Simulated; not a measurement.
# Tl2Au2P2Se6, RPBE: a self-consistent calculation at fixed positions

Program: an electronic-structure code (development build), plane waves with its own PAW datasets. The cell is strained, with displaced atoms. It was generated, and needn't be a real material.

## Input

Lengths are in Å, energies in eV and positions fractional. Keys for the starting density, mixing and convergence are left out.

```yaml
crystal:
  lattice:
    - [6.036684, 3.49661, -0.078269]
    - [6.170669, -3.725417, -0.003978]
    - [-1.816146, -3.500245, -7.239199]
  atoms:
    - { symbol: Tl, position: [0.036269, 0.282185, 0.781355] }
    - { symbol: Tl, position: [0.947493, 0.716994, 0.246734] }
    - { symbol: Au, position: [0.203363, 0.788648, 0.98419] }
    - { symbol: Au, position: [0.74908, 0.24745, 0.997588] }
    - { symbol: P, position: [0.374523, 0.0464, 0.358755] }
    - { symbol: P, position: [0.603736, 0.968534, 0.656186] }
    - { symbol: Se, position: [0.444091, 0.226634, 0.211268] }
    - { symbol: Se, position: [0.57313, 0.791015, 0.798076] }
    - { symbol: Se, position: [0.974569, 0.805576, 0.674561] }
    - { symbol: Se, position: [0.465592, 0.71019, 0.313782] }
    - { symbol: Se, position: [0.013347, 0.199966, 0.303781] }
    - { symbol: Se, position: [0.45654, 0.338439, 0.64245] }
kpoints:
  mp_grid: { grid: [4, 3, 3], shift: [0.5, 0.5, 0.5] }
magnetization:
  spin_polarized: false
scf:
  occupations: { method: fermi_dirac, width: 0.0143 }
hamiltonian:
  pseudopotentials: { kind: paw }
  xc: rpbe
basis:
  ecutwfc: 420
```

## Result

- Free energy: -83614.2909 eV per cell, -6967.8576 eV per atom (its zero depends on the PAW datasets)
- Energy extrapolated to zero smearing: -83614.2909 eV per cell
- Valence electrons: 170
- k-points at the start of the run: 18
- Spin: not polarised

Electrons near each atom are the smooth valence density's integral over a sphere (radii in Å: Tl 1.40, Au 1.40, P 1.39, Se 1.40). The spheres may overlap, only waves up to 11 Å⁻¹ are summed, and the values aren't ionic charges.

| Atom | Electrons |
|---|---|
| Tl 1 | 11.13 |
| Tl 2 | 11.12 |
| Au 3 | 17.88 |
| Au 4 | 17.83 |
| P 5 | 5.46 |
| P 6 | 5.78 |
| Se 7 | 15.17 |
| Se 8 | 15.50 |
| Se 9 | 15.22 |
| Se 10 | 15.11 |
| Se 11 | 15.41 |
| Se 12 | 14.98 |

Long-wave Fourier components of the smooth valence density, as its integral over the cell times exp(-iG·r), in electrons:

| h k l | d, Å | Re | Im |
|---|---|---|---|
| 0 0 1 | 7.288 | 13.4 | -1.16 |
| 0 1 0 | 6.074 | 11.3 | 0.34 |
| 1 1 0 | 5.917 | 16.7 | 3.41 |
| 1 0 -1 | 5.837 | 16.6 | 2.20 |
| 0 1 1 | 5.460 | -7.92 | -1.05 |
| 1 0 0 | 5.408 | -5.87 | -2.98 |
| 1 1 -1 | 5.263 | 32.7 | -2.68 |
| 0 1 -1 | 4.141 | 15.0 | -0.42 |
| 1 1 1 | 4.128 | 11.1 | -8.07 |
| 1 0 -2 | 4.011 | 0.73 | -2.63 |
| 0 0 2 | 3.644 | -38.8 | 1.91 |
| 1 0 1 | 3.611 | -4.55 | 5.51 |
| 1 -1 -1 | 3.608 | -28.1 | -7.48 |
| 1 2 0 | 3.601 | -0.86 | -4.70 |

This state isn't known to be the ground state.
